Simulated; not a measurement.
# Zn2P2Ca, a composed functional: a self-consistent calculation at fixed positions

Program: an electronic-structure code (development build), plane waves with its own PAW datasets. The cell is strained, with displaced atoms. It was generated, and needn't be a real material.

## Input

Lengths are in Å, energies in eV and positions fractional. Keys for the starting density, mixing and convergence are left out.

```yaml
crystal:
  lattice:
    - [2.155052, 3.666223, -0.036637]
    - [-2.004288, 3.57918, -0.058571]
    - [0.037131, -0.093057, 6.905279]
  atoms:
    - { symbol: Zn, position: [0.365358, 0.376447, 0.617649] }
    - { symbol: Zn, position: [0.670369, 0.678268, 0.390227] }
    - { symbol: P, position: [0.297519, 0.317947, 0.281933] }
    - { symbol: P, position: [0.665488, 0.671087, 0.74696] }
    - { symbol: Ca, position: [0.997442, 0.00599, 0.002967] }
kpoints:
  mp_grid: { grid: [5, 5, 3], shift: [0.5, 0.0, 0.0] }
magnetization:
  spin_polarized: false
scf:
  occupations: { method: fermi_dirac }
  lower_state_search: "off"
hamiltonian:
  pseudopotentials: { kind: paw }
  xc:
    exchange: { pbe: { weight: 1.0, kappa: 0.908, mu: 0.1363 } }
    correlation: { pbe: { weight: 1.0, beta: 0.058 } }
basis:
  ecutwfc: 420
```

## Result

- Free energy: -9849.7046 eV per cell, -1969.9409 eV per atom (its zero depends on the PAW datasets)
- Energy extrapolated to zero smearing: -9849.7043 eV per cell
- Valence electrons: 44
- k-points at the start of the run: 38
- Spin: not polarised

Electrons near each atom are the smooth valence density's integral over a sphere (radii in Å: Zn 1.40, P 1.39, Ca 1.40). The spheres may overlap, only waves up to 11 Å⁻¹ are summed, and the values aren't ionic charges.

| Atom | Electrons |
|---|---|
| Zn 1 | 11.36 |
| Zn 2 | 11.32 |
| P 3 | 4.56 |
| P 4 | 4.55 |
| Ca 5 | 8.39 |

Long-wave Fourier components of the smooth valence density, as its integral over the cell times exp(-iG·r), in electrons:

| h k l | d, Å | Re | Im |
|---|---|---|---|
| 0 0 1 | 6.903 | -8.97 | 0.35 |
| 1 0 0 | 3.672 | -6.20 | 1.03 |
| 1 1 0 | 3.619 | -2.64 | 1.01 |
| 0 1 0 | 3.541 | -6.34 | 1.49 |
| 0 0 2 | 3.452 | 4.19 | 0.50 |
| 1 0 -1 | 3.246 | 8.14 | 1.20 |
| 1 1 -1 | 3.242 | 17.7 | -4.62 |
| 1 0 1 | 3.237 | 19.0 | -2.42 |
| 0 1 -1 | 3.180 | 8.06 | 0.60 |
| 1 1 1 | 3.171 | 3.08 | 1.92 |
| 0 1 1 | 3.122 | 18.8 | -3.39 |
| 1 1 -2 | 2.532 | -8.05 | 4.17 |
| 1 0 -2 | 2.519 | 16.2 | -0.32 |
| 1 0 2 | 2.510 | -7.27 | 2.00 |

This state isn't known to be the ground state.
